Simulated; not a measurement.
# K, PBE: a self-consistent calculation at fixed positions

Program: an electronic-structure code (development build), plane waves with its own PAW datasets. The system is an isolated atom, molecule or cluster in a periodic box.

## Input

Lengths are in Å, energies in eV and positions fractional. Keys for the starting density, mixing and convergence are left out.

```yaml
crystal:
  lattice:
    - [9.01624, 0.0, 0.0]
    - [0.0, 5.886036, 0.0]
    - [0.0, 0.0, 5.918729]
  atoms:
    - { symbol: K, position: [0.202384, 0.973633, 0.475148] }
kpoints:
  mp_grid: { grid: [1, 1, 1], shift: [0.0, 0.0, 0.0] }
magnetization:
  spin_polarized: false
scf:
  occupations: { method: fermi_dirac }
  lower_state_search: "off"
hamiltonian:
  pseudopotentials: { kind: paw }
  xc: pbe
basis:
  ecutwfc: 420
```

## Result

- Free energy: -1537.7555 eV per cell, -1537.7555 eV per atom (its zero depends on the PAW datasets)
- Energy extrapolated to zero smearing: -1537.6862 eV per cell
- Valence electrons: 9
- k-points at the start of the run: 1
- Spin: not polarised

Electrons near each atom are the smooth valence density's integral over a sphere (radii in Å: K 1.40). The spheres may overlap, only waves up to 11 Å⁻¹ are summed, and the values aren't ionic charges.

| Atom | Electrons |
|---|---|
| K 1 | 7.77 |

Long-wave Fourier components of the smooth valence density, as its integral over the cell times exp(-iG·r), in electrons:

| h k l | d, Å | Re | Im |
|---|---|---|---|
| 1 0 0 | 9.016 | 2.40 | -7.77 |
| 0 0 1 | 5.919 | -7.09 | -1.12 |
| 0 1 0 | 5.886 | 7.06 | 1.18 |
| 1 0 1 | 4.948 | -2.98 | 6.09 |
| 1 0 -1 | 4.948 | -0.97 | 6.71 |
| 1 1 0 | 4.929 | 3.04 | -6.05 |
| 1 -1 0 | 4.929 | 0.90 | -6.71 |
| 2 0 0 | 4.508 | -5.48 | -3.73 |
| 0 1 1 | 4.174 | -5.96 | -1.99 |
| 0 1 -1 | 4.174 | -6.28 | -0.06 |
| 1 1 1 | 3.788 | -3.48 | 4.86 |
| 1 1 -1 | 3.788 | -1.81 | 5.69 |
| 1 -1 1 | 3.788 | -1.71 | 5.72 |
| 1 -1 -1 | 3.788 | 0.14 | 5.97 |

This state isn't known to be the ground state.
